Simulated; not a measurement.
# Rh2Se, a composed functional: a self-consistent calculation at fixed positions

Program: an electronic-structure code (development build), plane waves with its own PAW datasets. The cell is a known structure type with other elements put in, at an estimated volume. It was generated, and needn't be a real material.

## Input

Lengths are in Å, energies in eV and positions fractional. Keys for the starting density, mixing and convergence are left out.

```yaml
crystal:
  lattice:
    - [0.0, 3.300325, 3.300325]
    - [3.300325, 0.0, 3.300325]
    - [3.300325, 3.300325, 0.0]
  atoms:
    - { symbol: Rh, position: [0.25, 0.25, 0.25] }
    - { symbol: Rh, position: [0.75, 0.75, 0.75] }
    - { symbol: Se, position: [0.0, 0.0, 0.0] }
kpoints:
  mp_grid: { grid: [5, 5, 5], shift: [0.0, 0.0, 0.0] }
magnetization:
  spin_polarized: false
scf:
  occupations: { method: fermi_dirac }
  lower_state_search: "off"
hamiltonian:
  pseudopotentials: { kind: paw }
  xc: { exchange: slater, correlation: vwn5 }
basis:
  ecutwfc: 420
```

## Result

- Free energy: -17938.5224 eV per cell, -5979.5075 eV per atom (its zero depends on the PAW datasets)
- Energy extrapolated to zero smearing: -17938.4729 eV per cell
- Valence electrons: 50
- k-points at the start of the run: 10
- Spin: not polarised

Electrons near each atom are the smooth valence density's integral over a sphere (radii in Å: Rh 1.40, Se 1.40). The spheres may overlap, only waves up to 11 Å⁻¹ are summed, and the values aren't ionic charges.

| Atom | Electrons |
|---|---|
| Rh 1 | 15.73 |
| Rh 2 | 15.73 |
| Se 3 | 14.74 |

Long-wave Fourier components of the smooth valence density, as its integral over the cell times exp(-iG·r), in electrons:

| h k l | d, Å | Re | Im |
|---|---|---|---|
| 0 1 0 | 3.811 | 12.2 | 0.00 |
| 1 0 0 | 3.811 | 12.2 | 0.00 |
| 1 1 1 | 3.811 | 12.2 | 0.00 |
| 0 0 1 | 3.811 | 12.2 | 0.00 |
| 0 1 1 | 3.300 | -11.5 | 0.00 |
| 1 0 1 | 3.300 | -11.5 | 0.00 |
| 1 1 0 | 3.300 | -11.5 | 0.00 |
| 1 1 2 | 2.334 | 25.5 | 0.00 |
| 1 2 1 | 2.334 | 25.5 | 0.00 |
| 1 -1 0 | 2.334 | 25.5 | 0.00 |
| 2 1 1 | 2.334 | 25.5 | 0.00 |
| 0 1 -1 | 2.334 | 25.5 | 0.00 |
| 1 0 -1 | 2.334 | 25.5 | 0.00 |
| 0 2 1 | 1.990 | 7.67 | 0.00 |

This state isn't known to be the ground state.
